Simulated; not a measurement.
# Co4Lu4Si4, r2SCAN: a self-consistent calculation at fixed positions

Program: an electronic-structure code (development build), plane waves with its own PAW datasets. The cell is a known structure type with other elements put in, at an estimated volume. It was generated, and needn't be a real material.

## Input

Lengths are in Å, energies in eV and positions fractional. Keys for the starting density, mixing and convergence are left out.

```yaml
crystal:
  lattice:
    - [6.433811, 0.0, 0.0]
    - [0.0, 4.04605, 0.0]
    - [0.0, 0.0, 7.264881]
  atoms:
    - { symbol: Co, position: [0.338, 0.25, 0.43821] }
    - { symbol: Co, position: [0.162, 0.75, 0.93821] }
    - { symbol: Co, position: [0.838, 0.25, 0.06179] }
    - { symbol: Co, position: [0.662, 0.75, 0.56179] }
    - { symbol: Lu, position: [0.9902, 0.25, 0.6899] }
    - { symbol: Lu, position: [0.5098, 0.75, 0.1899] }
    - { symbol: Lu, position: [0.4902, 0.25, 0.8101] }
    - { symbol: Lu, position: [0.0098, 0.75, 0.3101] }
    - { symbol: Si, position: [0.2118, 0.25, 0.1152] }
    - { symbol: Si, position: [0.2882, 0.75, 0.6152] }
    - { symbol: Si, position: [0.7118, 0.25, 0.3848] }
    - { symbol: Si, position: [0.7882, 0.75, 0.8848] }
kpoints:
  mp_grid: { grid: [3, 5, 3], shift: [0.5, 0.0, 0.0] }
magnetization:
  spin_polarized: false
scf:
  occupations: { method: gaussian, width: 0.2449 }
  lower_state_search: "off"
hamiltonian:
  pseudopotentials: { kind: paw }
  xc: r2scan
basis:
  ecutwfc: 500
```

## Result

- Free energy: -82065.3886 eV per cell, -6838.7824 eV per atom (its zero depends on the PAW datasets)
- Energy extrapolated to zero smearing: -82065.3118 eV per cell
- Valence electrons: 184
- k-points at the start of the run: 12
- Spin: not polarised

Electrons near each atom are the smooth valence density's integral over a sphere (radii in Å: Co 1.39, Lu 1.40, Si 1.40). The spheres may overlap, only waves up to 11 Å⁻¹ are summed, and the values aren't ionic charges.

| Atom | Electrons |
|---|---|
| Co 1 | 16.93 |
| Co 2 | 16.93 |
| Co 3 | 16.93 |
| Co 4 | 16.93 |
| Lu 5 | 23.04 |
| Lu 6 | 23.04 |
| Lu 7 | 23.04 |
| Lu 8 | 23.04 |
| Si 9 | 3.66 |
| Si 10 | 3.66 |
| Si 11 | 3.66 |
| Si 12 | 3.66 |

Long-wave Fourier components of the smooth valence density, as its integral over the cell times exp(-iG·r), in electrons:

| h k l | d, Å | Re | Im |
|---|---|---|---|
| 1 0 1 | 4.816 | -0.12 | 0.00 |
| 1 0 -1 | 4.816 | -0.12 | 0.00 |
| 0 0 2 | 3.632 | -15.2 | 0.00 |
| 0 1 1 | 3.535 | 44.8 | 0.00 |
| 0 1 -1 | 3.535 | -44.8 | 0.00 |
| 2 0 0 | 3.217 | 42.6 | 0.00 |
| 1 0 2 | 3.163 | 29.1 | 0.00 |
| 1 0 -2 | 3.163 | -29.1 | 0.00 |
| 1 1 1 | 3.098 | 35.5 | 0.00 |
| 1 1 -1 | 3.098 | 35.5 | 0.00 |
| 1 -1 1 | 3.098 | -35.5 | 0.00 |
| 1 -1 -1 | 3.098 | -35.5 | 0.00 |
| 2 0 1 | 2.941 | 7.86 | 0.00 |
| 2 0 -1 | 2.941 | -7.86 | 0.00 |

This state isn't known to be the ground state.
